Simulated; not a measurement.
# Nd2Ni2O2As2, PBE: a self-consistent calculation at fixed positions

Program: an electronic-structure code (development build), plane waves with its own PAW datasets. The cell is a known structure type with other elements put in, then strained and with its atoms displaced. It was generated, and needn't be a real material.

## Input

Lengths are in Å, energies in eV and positions fractional. Keys for the starting density, mixing and convergence are left out.

```yaml
crystal:
  lattice:
    - [3.995553, 0.064669, 0.036008]
    - [0.064669, 4.167893, 0.08475]
    - [0.077664, 0.182793, 8.721931]
  atoms:
    - { symbol: Nd, position: [0.220417, 0.265996, 0.140507] }
    - { symbol: Nd, position: [0.742881, 0.72444, 0.871589] }
    - { symbol: Ni, position: [0.735323, 0.237152, 0.512964] }
    - { symbol: Ni, position: [0.23407, 0.777262, 0.490882] }
    - { symbol: O, position: [0.746167, 0.26527, 0.000794] }
    - { symbol: O, position: [0.260306, 0.747913, 0.986432] }
    - { symbol: As, position: [0.260814, 0.229363, 0.669276] }
    - { symbol: As, position: [0.773752, 0.731243, 0.34778] }
kpoints:
  mp_grid: { grid: [5, 4, 2], shift: [0.5, 0.5, 0.5] }
magnetization:
  spin_polarized: false
scf:
  occupations: { method: fermi_dirac }
  lower_state_search: "off"
hamiltonian:
  pseudopotentials: { kind: paw }
  xc: pbe
basis:
  ecutwfc: 420
```

## Result

- Free energy: -37194.2583 eV per cell, -4649.2823 eV per atom (its zero depends on the PAW datasets)
- Energy extrapolated to zero smearing: -37193.6884 eV per cell
- Valence electrons: 106
- k-points at the start of the run: 20
- Spin: not polarised

Electrons near each atom are the smooth valence density's integral over a sphere (radii in Å: Nd 1.40, Ni 1.38, O 0.95, As 1.40). The spheres may overlap, only waves up to 11 Å⁻¹ are summed, and the values aren't ionic charges.

| Atom | Electrons |
|---|---|
| Nd 1 | 11.53 |
| Nd 2 | 11.66 |
| Ni 3 | 17.57 |
| Ni 4 | 17.59 |
| O 5 | 5.69 |
| O 6 | 5.69 |
| As 7 | 14.09 |
| As 8 | 14.18 |

Long-wave Fourier components of the smooth valence density, as its integral over the cell times exp(-iG·r), in electrons:

| h k l | d, Å | Re | Im |
|---|---|---|---|
| 0 0 1 | 8.716 | -21.4 | 1.07 |
| 0 0 2 | 4.358 | 28.7 | 1.44 |
| 0 1 0 | 4.164 | 1.07 | -0.19 |
| 1 0 0 | 3.994 | 1.86 | 0.07 |
| 0 1 1 | 3.818 | 2.71 | 1.59 |
| 0 1 -1 | 3.699 | -14.2 | -2.46 |
| 1 0 1 | 3.654 | 4.92 | -4.06 |
| 1 0 -1 | 3.607 | -5.85 | 3.29 |
| 0 1 2 | 3.074 | -33.2 | 0.27 |
| 1 0 2 | 2.969 | -26.5 | 3.71 |
| 0 1 -2 | 2.951 | 37.5 | 5.23 |
| 1 1 0 | 2.928 | 3.27 | -1.32 |
| 1 0 -2 | 2.920 | 24.7 | 2.00 |
| 0 0 3 | 2.905 | -8.42 | 0.05 |

This state isn't known to be the ground state.
